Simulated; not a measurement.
# Os2Mo6, PBE: a self-consistent calculation at fixed positions

Program: an electronic-structure code (development build), plane waves with its own PAW datasets. The cell matches entry 1538575 of the Crystallography Open Database, at 0.998 times its volume per atom.

## Input

Lengths are in Å, energies in eV and positions fractional. Keys for the starting density, mixing and convergence are left out.

```yaml
crystal:
  lattice:
    - [4.96538121, 0.0, 0.0]
    - [0.0, 4.96538121, 0.0]
    - [0.0, 0.0, 4.96538121]
  atoms:
    - { symbol: Os, position: [0.0, 0.0, 0.0] }
    - { symbol: Os, position: [0.5, 0.5, 0.5] }
    - { symbol: Mo, position: [0.25, 0.0, 0.5] }
    - { symbol: Mo, position: [0.5, 0.75, 0.0] }
    - { symbol: Mo, position: [0.75, 0.0, 0.5] }
    - { symbol: Mo, position: [0.5, 0.25, 0.0] }
    - { symbol: Mo, position: [0.0, 0.5, 0.75] }
    - { symbol: Mo, position: [0.0, 0.5, 0.25] }
kpoints:
  mp_grid: { grid: [4, 4, 4], shift: [0.0, 0.0, 0.0] }
magnetization:
  spin_polarized: false
scf:
  occupations: { method: fermi_dirac }
  lower_state_search: "off"
hamiltonian:
  pseudopotentials: { kind: paw }
  xc: pbe
basis:
  ecutwfc: 420
```

## Result

- Free energy: -52505.0150 eV per cell, -6563.1269 eV per atom (its zero depends on the PAW datasets)
- Energy extrapolated to zero smearing: -52504.8635 eV per cell
- Valence electrons: 116
- k-points at the start of the run: 10
- Spin: not polarised

Electrons near each atom are the smooth valence density's integral over a sphere (radii in Å: Os 1.40, Mo 1.40). The spheres may overlap, only waves up to 11 Å⁻¹ are summed, and the values aren't ionic charges.

| Atom | Electrons |
|---|---|
| Os 1 | 15.06 |
| Os 2 | 15.06 |
| Mo 3 | 12.94 |
| Mo 4 | 12.94 |
| Mo 5 | 12.94 |
| Mo 6 | 12.94 |
| Mo 7 | 12.94 |
| Mo 8 | 12.94 |

Long-wave Fourier components of the smooth valence density, as its integral over the cell times exp(-iG·r), in electrons:

| h k l | d, Å | Re | Im |
|---|---|---|---|
| 0 1 1 | 3.511 | 3.05 | 0.00 |
| 0 1 -1 | 3.511 | 3.05 | 0.00 |
| 1 0 1 | 3.511 | 3.05 | 0.00 |
| 1 0 -1 | 3.511 | 3.05 | 0.00 |
| 1 1 0 | 3.511 | 3.05 | 0.00 |
| 1 -1 0 | 3.511 | 3.05 | 0.00 |
| 0 0 2 | 2.483 | 26.8 | 0.00 |
| 0 2 0 | 2.483 | 26.8 | 0.00 |
| 2 0 0 | 2.483 | 26.8 | 0.00 |
| 0 1 2 | 2.221 | 20.6 | 0.00 |
| 0 1 -2 | 2.221 | 20.6 | 0.00 |
| 0 2 1 | 2.221 | -20.6 | 0.00 |
| 0 2 -1 | 2.221 | -20.6 | 0.00 |
| 1 0 2 | 2.221 | -20.6 | 0.00 |

This state isn't known to be the ground state.
